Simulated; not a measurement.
# Mn2O6Ca2, LDA +U: a self-consistent calculation at fixed positions

Program: an electronic-structure code (development build), plane waves with its own PAW datasets. The cell is a known structure type with other elements put in, at an estimated volume. It was generated, and needn't be a real material.

## Input

Lengths are in Å, energies in eV and positions fractional. Keys for the starting density, mixing and convergence are left out.

```yaml
crystal:
  lattice:
    - [0.0, 3.840024, 3.840024]
    - [3.840024, 0.0, 3.840024]
    - [3.840024, 3.840024, 0.0]
  atoms:
    - { symbol: Mn, position: [0.0, 0.0, 0.0], spin: 3.0 }
    - { symbol: Mn, position: [0.5, 0.5, 0.5], spin: -3.0 }
    - { symbol: O, position: [0.75, 0.25, 0.25] }
    - { symbol: O, position: [0.25, 0.75, 0.75] }
    - { symbol: O, position: [0.25, 0.75, 0.25] }
    - { symbol: O, position: [0.75, 0.25, 0.75] }
    - { symbol: O, position: [0.25, 0.25, 0.75] }
    - { symbol: O, position: [0.75, 0.75, 0.25] }
    - { symbol: Ca, position: [0.25, 0.25, 0.25] }
    - { symbol: Ca, position: [0.75, 0.75, 0.75] }
kpoints:
  mp_grid: { grid: [4, 4, 4], shift: [0.0, 0.0, 0.0] }
magnetization:
  spin_polarized: true
scf:
  occupations: { method: fermi_dirac, width: 0.0391 }
hamiltonian:
  pseudopotentials: { kind: paw }
  xc: lda
  hubbard:
    projectors: all-electron-ortho-atomic
    sites: [{ species: Mn, l: d, u_eff: 1.56 }]
basis:
  ecutwfc: 420
```

## Result

- Free energy: -14564.3047 eV per cell, -1456.4305 eV per atom (its zero depends on the PAW datasets)
- Energy extrapolated to zero smearing: -14564.3045 eV per cell
- Valence electrons: 86
- k-points at the start of the run: 8
- Spin: collinear
- Total spin moment of the cell: about 0.0 μB

Electrons near each atom are the smooth valence density's integral over a sphere (radii in Å: Mn 1.40, O 0.95, Ca 1.40). The spheres may overlap, only waves up to 11 Å⁻¹ are summed, and the values aren't ionic charges. The spin moments are the program's own, from other spheres that don't overlap.

| Atom | Electrons | Spin moment, μB |
|---|---|---|
| Mn 1 | 15.61 | 2.40 |
| Mn 2 | 15.61 | -2.40 |
| O 3 | 5.64 | 0.00 |
| O 4 | 5.64 | 0.00 |
| O 5 | 5.64 | 0.00 |
| O 6 | 5.64 | 0.00 |
| O 7 | 5.64 | 0.00 |
| O 8 | 5.64 | 0.00 |
| Ca 9 | 8.35 | 0.00 |
| Ca 10 | 8.35 | 0.00 |

Long-wave Fourier components of the smooth valence density, as its integral over the cell times exp(-iG·r), in electrons:

| h k l | d, Å | Re | Im |
|---|---|---|---|
| 1 1 0 | 3.840 | 19.8 | 0.00 |
| 0 1 1 | 3.840 | 19.8 | 0.00 |
| 1 0 1 | 3.840 | 19.8 | 0.00 |
| 0 1 -1 | 2.715 | 20.9 | 0.00 |
| 1 0 -1 | 2.715 | 20.9 | 0.00 |
| 1 2 1 | 2.715 | 20.9 | 0.00 |
| 1 -1 0 | 2.715 | 20.9 | 0.00 |
| 2 1 1 | 2.715 | 20.9 | 0.00 |
| 1 1 2 | 2.715 | 20.9 | 0.00 |
| 0 2 0 | 2.217 | -12.4 | 0.00 |
| 2 0 0 | 2.217 | -12.4 | 0.00 |
| 0 0 2 | 2.217 | -12.4 | 0.00 |
| 2 2 2 | 2.217 | -12.4 | 0.00 |
| 2 2 0 | 1.920 | 37.7 | 0.00 |

This state isn't known to be the ground state.
